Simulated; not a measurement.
# Si4Hf4Pt4, r2SCAN: a self-consistent calculation at fixed positions

Program: an electronic-structure code (development build), plane waves with its own PAW datasets. The cell is disordered. It was generated, and needn't be a real material.

## Input

Lengths are in Å, energies in eV and positions fractional. Keys for the starting density, mixing and convergence are left out.

```yaml
crystal:
  lattice:
    - [4.567762, 0.252621, -0.492739]
    - [-0.027978, 7.715639, 0.910577]
    - [0.083939, -0.044213, 6.103927]
  atoms:
    - { symbol: Si, position: [0.447508, 0.168602, 0.348218] }
    - { symbol: Si, position: [0.519819, 0.871123, 0.020104] }
    - { symbol: Si, position: [0.237025, 0.243724, 0.86111] }
    - { symbol: Si, position: [0.261801, 0.910644, 0.301862] }
    - { symbol: Hf, position: [0.0833, 0.569747, 0.398973] }
    - { symbol: Hf, position: [0.739866, 0.104205, 0.743659] }
    - { symbol: Hf, position: [0.52602, 0.45793, 0.098523] }
    - { symbol: Hf, position: [0.968687, 0.691685, 0.909068] }
    - { symbol: Pt, position: [0.427242, 0.769772, 0.664242] }
    - { symbol: Pt, position: [0.927075, 0.165795, 0.177041] }
    - { symbol: Pt, position: [0.621986, 0.460859, 0.63816] }
    - { symbol: Pt, position: [0.779803, 0.891915, 0.403644] }
kpoints:
  mp_grid: { grid: [4, 3, 3], shift: [0.0, 0.5, 0.5] }
magnetization:
  spin_polarized: false
scf:
  occupations: { method: methfessel_paxton, width: 0.1029 }
  lower_state_search: "off"
hamiltonian:
  pseudopotentials: { kind: paw }
  xc: r2scan
basis:
  ecutwfc: 500
```

## Result

- Free energy: -115638.1352 eV per cell, -9636.5113 eV per atom (its zero depends on the PAW datasets)
- Energy extrapolated to zero smearing: -115638.1372 eV per cell
- Valence electrons: 192
- k-points at the start of the run: 19
- Spin: not polarised

Electrons near each atom are the smooth valence density's integral over a sphere (radii in Å: Si 1.40, Hf 1.40, Pt 1.40). The spheres may overlap, only waves up to 11 Å⁻¹ are summed, and the values aren't ionic charges.

| Atom | Electrons |
|---|---|
| Si 1 | 3.75 |
| Si 2 | 3.81 |
| Si 3 | 3.40 |
| Si 4 | 4.30 |
| Hf 5 | 23.95 |
| Hf 6 | 24.09 |
| Hf 7 | 24.04 |
| Hf 8 | 24.00 |
| Pt 9 | 17.45 |
| Pt 10 | 17.27 |
| Pt 11 | 17.14 |
| Pt 12 | 17.49 |

Long-wave Fourier components of the smooth valence density, as the integral over the cell of the density times exp(-iG·r), in electrons:

| h k l | d, Å | Re | Im |
|---|---|---|---|
| 0 1 0 | 7.713 | -20.7 | 18.2 |
| 0 0 1 | 6.038 | -3.26 | 7.67 |
| 0 1 1 | 5.042 | -16.0 | -0.48 |
| 1 0 0 | 4.575 | 4.78 | 37.3 |
| 0 1 -1 | 4.511 | 3.65 | -23.0 |
| 1 1 0 | 4.023 | 26.0 | 35.9 |
| 0 2 0 | 3.856 | 13.3 | -25.4 |
| 1 -1 0 | 3.853 | -8.25 | 8.37 |
| 1 0 -1 | 3.833 | 17.5 | 19.1 |
| 1 0 1 | 3.485 | -14.5 | -13.7 |
| 1 -1 -1 | 3.476 | 14.9 | -3.38 |
| 0 2 1 | 3.433 | -2.07 | -26.9 |
| 1 1 -1 | 3.391 | 13.3 | -6.65 |
| 1 1 1 | 3.307 | 13.6 | 4.18 |

This state isn't known to be the ground state.
